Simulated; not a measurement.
# Y2Ru4Ge4, r2SCAN: a self-consistent calculation at fixed positions

Program: an electronic-structure code (development build), plane waves with its own PAW datasets. The cell is strained, with displaced atoms. It was generated, and needn't be a real material.

## Input

Lengths are in Å, energies in eV and positions fractional. Keys for the starting density, mixing and convergence are left out.

```yaml
crystal:
  lattice:
    - [-2.117381, 2.132997, 5.141103]
    - [4.280102, 0.038513, 0.002933]
    - [2.194406, 6.438811, -5.125124]
  atoms:
    - { symbol: "Y", position: [0.012537, 0.0038, 0.995764] }
    - { symbol: "Y", position: [0.496605, 0.013832, 0.503627] }
    - { symbol: Ru, position: [0.136117, 0.243483, 0.615137] }
    - { symbol: Ru, position: [0.628519, 0.246781, 0.113758] }
    - { symbol: Ru, position: [0.382515, 0.780031, 0.875632] }
    - { symbol: Ru, position: [0.873405, 0.757729, 0.37631] }
    - { symbol: Ge, position: [0.053561, 0.373954, 0.323397] }
    - { symbol: Ge, position: [0.560664, 0.375049, 0.824275] }
    - { symbol: Ge, position: [0.444197, 0.659571, 0.175008] }
    - { symbol: Ge, position: [0.938909, 0.606789, 0.677676] }
kpoints:
  mp_grid: { grid: [4, 5, 3], shift: [0.0, 0.0, 0.0] }
magnetization:
  spin_polarized: false
scf:
  occupations: { method: fermi_dirac }
  lower_state_search: "off"
hamiltonian:
  pseudopotentials: { kind: paw }
  xc: r2scan
basis:
  ecutwfc: 500
```

## Result

- Free energy: -48500.1100 eV per cell, -4850.0110 eV per atom (its zero depends on the PAW datasets)
- Energy extrapolated to zero smearing: -48500.0237 eV per cell
- Valence electrons: 142
- k-points at the start of the run: 31
- Spin: not polarised

Electrons near each atom are the smooth valence density's integral over a sphere (radii in Å: Y 1.40, Ru 1.40, Ge 1.40). The spheres may overlap, only waves up to 11 Å⁻¹ are summed, and the values aren't ionic charges.

| Atom | Electrons |
|---|---|
| Y 1 | 8.67 |
| Y 2 | 8.68 |
| Ru 3 | 15.30 |
| Ru 4 | 15.33 |
| Ru 5 | 15.32 |
| Ru 6 | 15.27 |
| Ge 7 | 13.44 |
| Ge 8 | 13.51 |
| Ge 9 | 13.39 |
| Ge 10 | 13.31 |

Long-wave Fourier components of the smooth valence density, as its integral over the cell times exp(-iG·r), in electrons:

| h k l | d, Å | Re | Im |
|---|---|---|---|
| 0 0 1 | 7.900 | 0.30 | 0.68 |
| 1 0 0 | 5.361 | -1.00 | 0.17 |
| 1 0 -1 | 5.138 | -42.1 | 2.84 |
| 1 0 1 | 3.960 | -20.1 | -0.47 |
| 0 1 0 | 3.953 | -13.2 | -0.46 |
| 0 0 2 | 3.950 | -9.58 | 0.28 |
| 1 -1 -1 | 3.949 | -21.3 | -0.55 |
| 0 1 1 | 3.792 | 4.26 | 0.52 |
| 1 -1 0 | 3.739 | -3.45 | -1.42 |
| 1 0 -2 | 3.701 | 0.51 | -1.97 |
| 1 -1 -2 | 3.357 | 0.67 | -3.10 |
| 0 1 -1 | 3.324 | -0.19 | 2.10 |
| 0 1 2 | 3.056 | 10.2 | -2.21 |
| 1 -1 1 | 3.001 | 10.0 | -0.28 |

This state isn't known to be the ground state.
